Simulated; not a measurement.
# Se4Bi4Cl4, r2SCAN: a self-consistent calculation at fixed positions

Program: an electronic-structure code (development build), plane waves with its own PAW datasets. The cell is a known structure type with other elements put in, then strained and with its atoms displaced. It was generated, and needn't be a real material.

## Input

Lengths are in Å, energies in eV and positions fractional. Keys for the starting density, mixing and convergence are left out.

```yaml
crystal:
  lattice:
    - [8.055864, 0.012332, 0.0007]
    - [0.006357, 4.154431, 0.005201]
    - [0.000902, 0.013007, 10.383045]
  atoms:
    - { symbol: Se, position: [0.8018, 0.138742, 0.95596] }
    - { symbol: Se, position: [0.644813, 0.70004, 0.443165] }
    - { symbol: Se, position: [0.324426, 0.193469, 0.53213] }
    - { symbol: Se, position: [0.190095, 0.713428, 0.067307] }
    - { symbol: Bi, position: [0.135717, 0.237719, 0.845007] }
    - { symbol: Bi, position: [0.335993, 0.732717, 0.339505] }
    - { symbol: Bi, position: [0.633276, 0.079186, 0.623663] }
    - { symbol: Bi, position: [0.89288, 0.705249, 0.091852] }
    - { symbol: Cl, position: [0.558559, 0.292704, 0.16905] }
    - { symbol: Cl, position: [0.957079, 0.768365, 0.677348] }
    - { symbol: Cl, position: [0.072402, 0.286989, 0.321812] }
    - { symbol: Cl, position: [0.469941, 0.812823, 0.804694] }
kpoints:
  mp_grid: { grid: [3, 4, 2], shift: [0.0, 0.0, 0.5] }
magnetization:
  spin_polarized: false
scf:
  occupations: { method: fermi_dirac }
  lower_state_search: "off"
hamiltonian:
  pseudopotentials: { kind: paw }
  xc: r2scan
basis:
  ecutwfc: 500
```

## Result

- Free energy: -75896.0291 eV per cell, -6324.6691 eV per atom (its zero depends on the PAW datasets)
- Energy extrapolated to zero smearing: -75896.0263 eV per cell
- Valence electrons: 152
- k-points at the start of the run: 12
- Spin: not polarised

Electrons near each atom are the smooth valence density's integral over a sphere (radii in Å: Se 1.40, Bi 1.40, Cl 1.28). The spheres may overlap, only waves up to 11 Å⁻¹ are summed, and the values aren't ionic charges.

| Atom | Electrons |
|---|---|
| Se 1 | 15.13 |
| Se 2 | 15.13 |
| Se 3 | 15.02 |
| Se 4 | 15.09 |
| Bi 5 | 12.46 |
| Bi 6 | 12.58 |
| Bi 7 | 12.82 |
| Bi 8 | 12.94 |
| Cl 9 | 6.16 |
| Cl 10 | 6.15 |
| Cl 11 | 6.19 |
| Cl 12 | 6.22 |

Long-wave Fourier components of the smooth valence density, as the integral over the cell of the density times exp(-iG·r), in electrons:

| h k l | d, Å | Re | Im |
|---|---|---|---|
| 0 0 1 | 10.383 | 1.04 | -2.18 |
| 1 0 0 | 8.056 | -2.70 | -4.44 |
| 1 0 1 | 6.365 | 29.5 | 5.91 |
| 1 0 -1 | 6.364 | 43.7 | 2.76 |
| 0 0 2 | 5.191 | 25.8 | -1.81 |
| 1 0 2 | 4.364 | 6.01 | 6.71 |
| 1 0 -2 | 4.364 | -8.45 | 12.0 |
| 0 1 0 | 4.154 | 11.7 | 7.56 |
| 2 0 0 | 4.028 | -19.6 | -7.16 |
| 0 1 1 | 3.861 | 19.8 | 20.8 |
| 0 1 -1 | 3.854 | -25.1 | -16.8 |
| 2 0 1 | 3.756 | 2.14 | 8.92 |
| 2 0 -1 | 3.755 | -8.59 | 1.92 |
| 1 1 0 | 3.697 | -7.29 | 6.85 |

This state isn't known to be the ground state.
